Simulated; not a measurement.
# Ru2Bi2, PBE: a self-consistent calculation at fixed positions

Program: an electronic-structure code (development build), plane waves with its own PAW datasets. The cell is a known structure type with other elements put in, at an estimated volume. It was generated, and needn't be a real material.

## Input

Lengths are in Å, energies in eV and positions fractional. Keys for the starting density, mixing and convergence are left out.

```yaml
crystal:
  lattice:
    - [4.077557, 0.0, 0.0]
    - [-2.038778, 3.53127, 0.0]
    - [0.0, 0.0, 5.640255]
  atoms:
    - { symbol: Ru, position: [0.0, 0.0, 0.0] }
    - { symbol: Ru, position: [0.0, 0.0, 0.5] }
    - { symbol: Bi, position: [0.33333, 0.66667, 0.25] }
    - { symbol: Bi, position: [0.66666, 0.33333, 0.75] }
kpoints:
  mp_grid: { grid: [5, 5, 3], shift: [0.0, 0.0, 0.0] }
magnetization:
  spin_polarized: false
scf:
  occupations: { method: fermi_dirac }
  lower_state_search: "off"
hamiltonian:
  pseudopotentials: { kind: paw }
  xc: pbe
basis:
  ecutwfc: 420
```

## Result

- Free energy: -36548.9677 eV per cell, -9137.2419 eV per atom (its zero depends on the PAW datasets)
- Energy extrapolated to zero smearing: -36548.8878 eV per cell
- Valence electrons: 62
- k-points at the start of the run: 10
- Spin: not polarised

Electrons near each atom are the smooth valence density's integral over a sphere (radii in Å: Ru 1.40, Bi 1.40). The spheres may overlap, only waves up to 11 Å⁻¹ are summed, and the values aren't ionic charges.

| Atom | Electrons |
|---|---|
| Ru 1 | 15.28 |
| Ru 2 | 15.28 |
| Bi 3 | 13.04 |
| Bi 4 | 13.04 |

Long-wave Fourier components of the smooth valence density, as its integral over the cell times exp(-iG·r), in electrons:

| h k l | d, Å | Re | Im |
|---|---|---|---|
| 0 1 0 | 3.531 | 12.9 | 0.00 |
| 1 0 0 | 3.531 | 12.9 | 0.00 |
| 1 -1 0 | 3.531 | 12.9 | 0.00 |
| 0 1 1 | 2.993 | 13.6 | 0.00 |
| 0 1 -1 | 2.993 | -13.6 | 0.00 |
| 1 0 1 | 2.993 | -13.6 | 0.00 |
| 1 0 -1 | 2.993 | 13.6 | 0.00 |
| 1 -1 1 | 2.993 | 13.6 | 0.00 |
| 1 -1 -1 | 2.993 | -13.6 | 0.00 |
| 0 0 2 | 2.820 | 3.58 | 0.00 |
| 0 1 2 | 2.204 | 18.7 | 0.00 |
| 0 1 -2 | 2.204 | 18.7 | 0.00 |
| 1 0 2 | 2.204 | 18.7 | 0.00 |
| 1 0 -2 | 2.204 | 18.7 | 0.00 |

This state isn't known to be the ground state.
